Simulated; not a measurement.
# Ca, a composed functional: a self-consistent calculation at fixed positions

Program: an electronic-structure code (development build), plane waves with its own PAW datasets. The cell is a known structure type with other elements put in, at an estimated volume. It was generated, and needn't be a real material.

## Input

Lengths are in Å, energies in eV and positions fractional. Keys for the starting density, mixing and convergence are left out.

```yaml
crystal:
  lattice:
    - [0.0, 2.871745, 2.871745]
    - [2.871745, 0.0, 2.871745]
    - [2.871745, 2.871745, 0.0]
  atoms:
    - { symbol: Ca, position: [0.0, 0.0, 0.0] }
kpoints:
  mp_grid: { grid: [3, 3, 3], shift: [0, 0, 0] }
magnetization:
  spin_polarized: false
scf:
  occupations: { method: fermi_dirac }
hamiltonian:
  pseudopotentials: { kind: paw }
  xc:
    exchange: hjs_pbesol
    correlation: pbesol
    exx: { coeff: 0.234, omega: 0.235 }
basis:
  ecutwfc: 420
```

## Result

The hybrid ran on the mesh above. Its free energy and density were then corrected to a 5×5×5 mesh, by adding the change that a PBEsol run showed between the two meshes.

- Free energy: -1800.7766 eV per cell, -1800.7766 eV per atom (its zero depends on the PAW datasets)
- Valence electrons: 10
- k-points at the start of the run: 4
- Spin: not polarised

Electrons near each atom are the smooth valence density's integral over a sphere (radii in Å: Ca 1.40). The spheres may overlap, only waves up to 11 Å⁻¹ are summed, and the values aren't ionic charges.

| Atom | Electrons |
|---|---|
| Ca 1 | 8.26 |

Long-wave Fourier components of the smooth valence density, as its integral over the cell times exp(-iG·r), in electrons:

| h k l | d, Å | Re | Im |
|---|---|---|---|
| 0 0 1 | 3.316 | 5.91 | 0.00 |
| 0 1 0 | 3.316 | 5.91 | 0.00 |
| 1 0 0 | 3.316 | 5.91 | 0.00 |
| 1 1 1 | 3.316 | 5.91 | 0.00 |
| 0 1 1 | 2.872 | 5.37 | 0.00 |
| 1 0 1 | 2.872 | 5.37 | 0.00 |
| 1 1 0 | 2.872 | 5.37 | 0.00 |
| 0 1 -1 | 2.031 | 3.71 | 0.00 |
| 1 0 -1 | 2.031 | 3.71 | 0.00 |
| 1 1 2 | 2.031 | 3.71 | 0.00 |
| 1 2 1 | 2.031 | 3.71 | 0.00 |
| 1 -1 0 | 2.031 | 3.71 | 0.00 |
| 2 1 1 | 2.031 | 3.71 | 0.00 |
| 0 1 2 | 1.732 | 2.82 | 0.00 |

This state isn't known to be the ground state.
